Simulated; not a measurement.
# TbH2O8K3, a composed functional: a self-consistent calculation at fixed positions

Program: an electronic-structure code (development build), plane waves with its own PAW datasets. The cell is a known structure type with other elements put in, at an estimated volume. It was generated, and needn't be a real material.

## Input

Lengths are in Å, energies in eV and positions fractional. Keys for the starting density, mixing and convergence are left out.

```yaml
crystal:
  lattice:
    - [5.8359, 0.0, 0.0]
    - [-2.91795, 5.054041, 0.0]
    - [0.0, 0.0, 7.560835]
  atoms:
    - { symbol: Tb, position: [0.0, 0.0, 0.5] }
    - { symbol: H, position: [0.6667, 0.3333, 0.7485] }
    - { symbol: H, position: [0.3333, 0.6667, 0.2515] }
    - { symbol: O, position: [0.6667, 0.3333, 0.9587] }
    - { symbol: O, position: [0.3333, 0.6667, 0.0413] }
    - { symbol: O, position: [0.3504, 0.1752, 0.6735] }
    - { symbol: O, position: [0.8248, 0.1752, 0.6735] }
    - { symbol: O, position: [0.8248, 0.6496, 0.6735] }
    - { symbol: O, position: [0.1752, 0.3504, 0.3265] }
    - { symbol: O, position: [0.1752, 0.8248, 0.3265] }
    - { symbol: O, position: [0.6496, 0.8248, 0.3265] }
    - { symbol: K, position: [0.6667, 0.3333, 0.2931] }
    - { symbol: K, position: [0.3333, 0.6667, 0.7069] }
    - { symbol: K, position: [0.0, 0.0, 0.0] }
kpoints:
  mp_grid: { grid: [4, 4, 3], shift: [0.0, 0.0, 0.5] }
magnetization:
  spin_polarized: false
scf:
  occupations: { method: fermi_dirac }
  lower_state_search: "off"
hamiltonian:
  pseudopotentials: { kind: paw }
  xc: { exchange: { rpw86: 0.19, slater: 0.81 }, correlation: pbe }
basis:
  ecutwfc: 420
```

## Result

- Free energy: -18627.6490 eV per cell, -1330.5464 eV per atom (its zero depends on the PAW datasets)
- Energy extrapolated to zero smearing: -18627.2141 eV per cell
- Valence electrons: 96
- k-points at the start of the run: 17
- Spin: not polarised

Electrons near each atom are the smooth valence density's integral over a sphere (radii in Å: Tb 1.40, H 0.66, O 0.95, K 1.40). The spheres may overlap, only waves up to 11 Å⁻¹ are summed, and the values aren't ionic charges.

| Atom | Electrons |
|---|---|
| Tb 1 | 17.17 |
| H 2 | 0.40 |
| H 3 | 0.40 |
| O 4 | 5.21 |
| O 5 | 5.21 |
| O 6 | 5.33 |
| O 7 | 5.33 |
| O 8 | 5.33 |
| O 9 | 5.33 |
| O 10 | 5.33 |
| O 11 | 5.33 |
| K 12 | 7.84 |
| K 13 | 7.84 |
| K 14 | 7.79 |

Long-wave Fourier components of the smooth valence density, as its integral over the cell times exp(-iG·r), in electrons:

| h k l | d, Å | Re | Im |
|---|---|---|---|
| 0 0 1 | 7.561 | -18.3 | 0.00 |
| 0 1 0 | 5.054 | 12.6 | 0.00 |
| 1 0 0 | 5.054 | 12.6 | 0.00 |
| 1 -1 0 | 5.054 | 12.6 | 0.00 |
| 1 0 1 | 4.202 | -14.1 | 0.00 |
| 1 0 -1 | 4.202 | -11.0 | 0.00 |
| 0 1 1 | 4.202 | -11.0 | 0.00 |
| 0 1 -1 | 4.202 | -14.1 | 0.00 |
| 1 -1 1 | 4.202 | -11.0 | 0.00 |
| 1 -1 -1 | 4.202 | -14.1 | 0.00 |
| 0 0 2 | 3.780 | -0.50 | 0.00 |
| 0 1 2 | 3.027 | 17.3 | 0.00 |
| 0 1 -2 | 3.027 | 14.8 | 0.00 |
| 1 0 2 | 3.027 | 14.8 | 0.00 |

This state isn't known to be the ground state.
